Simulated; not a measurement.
# Cl6Sc, PBE: a self-consistent calculation at fixed positions

Program: an electronic-structure code (development build), plane waves with its own PAW datasets. The cell is a crystal's, with a point defect. It was generated, and needn't be a real material.

## Input

Lengths are in Å, energies in eV and positions fractional. Keys for the starting density, mixing and convergence are left out.

```yaml
crystal:
  lattice:
    - [3.226563, 5.531798, 0.009835]
    - [-3.150567, 5.487921, 0.00347]
    - [-0.019423, -3.666108, 5.906814]
  atoms:
    - { symbol: Cl, position: [0.088458, 0.412076, 0.244121] }
    - { symbol: Cl, position: [0.751002, 0.08064, 0.248205] }
    - { symbol: Cl, position: [0.40774, 0.763587, 0.251653] }
    - { symbol: Cl, position: [0.910511, 0.594359, 0.750875] }
    - { symbol: Cl, position: [0.255967, 0.92042, 0.764143] }
    - { symbol: Cl, position: [0.572376, 0.240471, 0.739048] }
    - { symbol: Sc, position: [0.662006, 0.668733, 0.994273] }
kpoints:
  mp_grid: { grid: [4, 4, 3], shift: [0.0, 0.0, 0.0] }
magnetization:
  spin_polarized: false
scf:
  occupations: { method: fermi_dirac }
  lower_state_search: "off"
hamiltonian:
  pseudopotentials: { kind: paw }
  xc: pbe
basis:
  ecutwfc: 420
```

## Result

- Free energy: -8617.9306 eV per cell, -1231.1329 eV per atom (its zero depends on the PAW datasets)
- Energy extrapolated to zero smearing: -8617.6758 eV per cell
- Valence electrons: 53
- k-points at the start of the run: 26
- Spin: not polarised

Electrons near each atom are the smooth valence density's integral over a sphere (radii in Å: Cl 1.28, Sc 1.40). The spheres may overlap, only waves up to 11 Å⁻¹ are summed, and the values aren't ionic charges.

| Atom | Electrons |
|---|---|
| Cl 1 | 5.99 |
| Cl 2 | 6.00 |
| Cl 3 | 5.99 |
| Cl 4 | 6.01 |
| Cl 5 | 6.03 |
| Cl 6 | 5.98 |
| Sc 7 | 9.35 |

Long-wave Fourier components of the smooth valence density, as its integral over the cell times exp(-iG·r), in electrons:

| h k l | d, Å | Re | Im |
|---|---|---|---|
| 0 0 1 | 5.911 | 9.37 | 0.30 |
| 1 0 0 | 5.303 | -4.93 | 6.76 |
| 1 1 -1 | 5.258 | -4.26 | -7.28 |
| 0 1 0 | 5.241 | -2.98 | 7.65 |
| 1 0 -1 | 4.700 | -3.25 | 7.05 |
| 1 1 0 | 4.685 | -5.05 | -6.85 |
| 0 1 -1 | 4.667 | -3.18 | 7.70 |
| 1 0 1 | 3.469 | -3.61 | 4.78 |
| 1 1 -2 | 3.450 | -4.22 | -6.32 |
| 0 1 1 | 3.447 | -3.58 | 6.17 |
| 2 1 -1 | 3.202 | -5.26 | -0.12 |
| 1 -1 0 | 3.188 | -4.51 | -0.02 |
| 1 2 -1 | 3.164 | -4.16 | -0.11 |
| 1 1 1 | 2.986 | -3.11 | -6.35 |

This state isn't known to be the ground state.
